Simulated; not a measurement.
# CaF6Cr, r2SCAN +U with spin-orbit coupling: a self-consistent calculation at fixed positions

Program: an electronic-structure code (development build), plane waves with its own PAW datasets. The cell is a known structure type with other elements put in, at an estimated volume. It was generated, and needn't be a real material.

## Input

Lengths are in Å, energies in eV and positions fractional. Keys for the starting density, mixing and convergence are left out.

```yaml
crystal:
  lattice:
    - [3.487368, 2.013432, 2.264315]
    - [-3.487368, 2.013432, 2.264315]
    - [0.0, -4.026863, 2.264315]
  atoms:
    - { symbol: Ca, position: [0.5, 0.5, 0.5] }
    - { symbol: F, position: [0.26, 0.897, 0.26] }
    - { symbol: F, position: [0.26, 0.26, 0.897] }
    - { symbol: F, position: [0.897, 0.26, 0.26] }
    - { symbol: F, position: [0.74, 0.103, 0.74] }
    - { symbol: F, position: [0.103, 0.74, 0.74] }
    - { symbol: F, position: [0.74, 0.74, 0.103] }
    - { symbol: Cr, position: [0.0, 0.0, 0.0], spin: 3, spin_axis: [-0.26966, 0.94828, 0.16748] }
kpoints:
  mp_grid: { grid: [4, 4, 4], shift: [0.5, 0.5, 0.5] }
magnetization:
  noncollinear: true
  spin_orbit: true
scf:
  occupations: { method: fermi_dirac }
hamiltonian:
  pseudopotentials: { kind: paw_fr }
  xc: r2scan
  hubbard:
    projectors: all-electron-ortho-atomic
    sites: [{ species: Cr, l: d, u_eff: 5.12 }]
basis:
  ecutwfc: 500
```

## Result

- Free energy: -10064.9421 eV per cell, -1258.1178 eV per atom (its zero depends on the PAW datasets)
- Energy extrapolated to zero smearing: -10064.9421 eV per cell
- Valence electrons: 66
- k-points at the start of the run: 32
- Spin: spinor wavefunctions
- Total spin moment of the cell: about (-0.5, 1.9, 0.3) μB

Electrons near each atom are the smooth valence density's integral over a sphere (radii in Å: Ca 1.40, F 0.96, Cr 1.40). The spheres may overlap, only waves up to 11 Å⁻¹ are summed, and the values aren't ionic charges. The spin moments are the program's own, under a smooth weight round each atom that overlaps its neighbours', so an atom can show some of a neighbour's spin and they needn't add up to the total.

| Atom | Electrons | Spin moment (x, y, z), μB |
|---|---|---|
| Ca 1 | 8.15 | 0.00, 0.00, 0.00 |
| F 2 | 6.81 | -0.05, 0.17, 0.03 |
| F 3 | 6.81 | -0.05, 0.17, 0.03 |
| F 4 | 6.82 | -0.06, 0.20, 0.04 |
| F 5 | 6.81 | -0.05, 0.17, 0.03 |
| F 6 | 6.82 | -0.06, 0.20, 0.04 |
| F 7 | 6.81 | -0.05, 0.17, 0.03 |
| Cr 8 | 16.74 | -0.48, 1.70, 0.30 |

Eigenvalues of the Hubbard occupation matrices (spin and orbital together):

- Cr 8 3d: 0.14 0.14 0.17 0.25 0.29 0.29 0.32 0.34 0.97 0.97

Long-wave Fourier components of the smooth valence density, as the integral over the cell of the density times exp(-iG·r), in electrons:

| h k l | d, Å | Re | Im |
|---|---|---|---|
| 0 1 0 | 4.514 | 12.5 | 0.00 |
| 1 0 0 | 4.514 | 12.5 | 0.00 |
| 0 0 1 | 4.514 | 12.5 | 0.00 |
| 1 -1 0 | 3.487 | 12.4 | 0.00 |
| 0 1 -1 | 3.487 | 12.4 | 0.00 |
| 1 0 -1 | 3.487 | 12.4 | 0.00 |
| 0 1 1 | 2.961 | 15.6 | 0.00 |
| 1 0 1 | 2.961 | 15.7 | 0.00 |
| 1 1 0 | 2.961 | 15.7 | 0.00 |
| 1 -1 1 | 2.760 | 12.6 | 0.00 |
| 1 -1 -1 | 2.760 | 12.6 | 0.00 |
| 1 1 -1 | 2.760 | 12.6 | 0.00 |
| 1 1 1 | 2.264 | -20.6 | 0.00 |
| 0 2 0 | 2.257 | -3.95 | 0.00 |

This state isn't known to be the ground state.
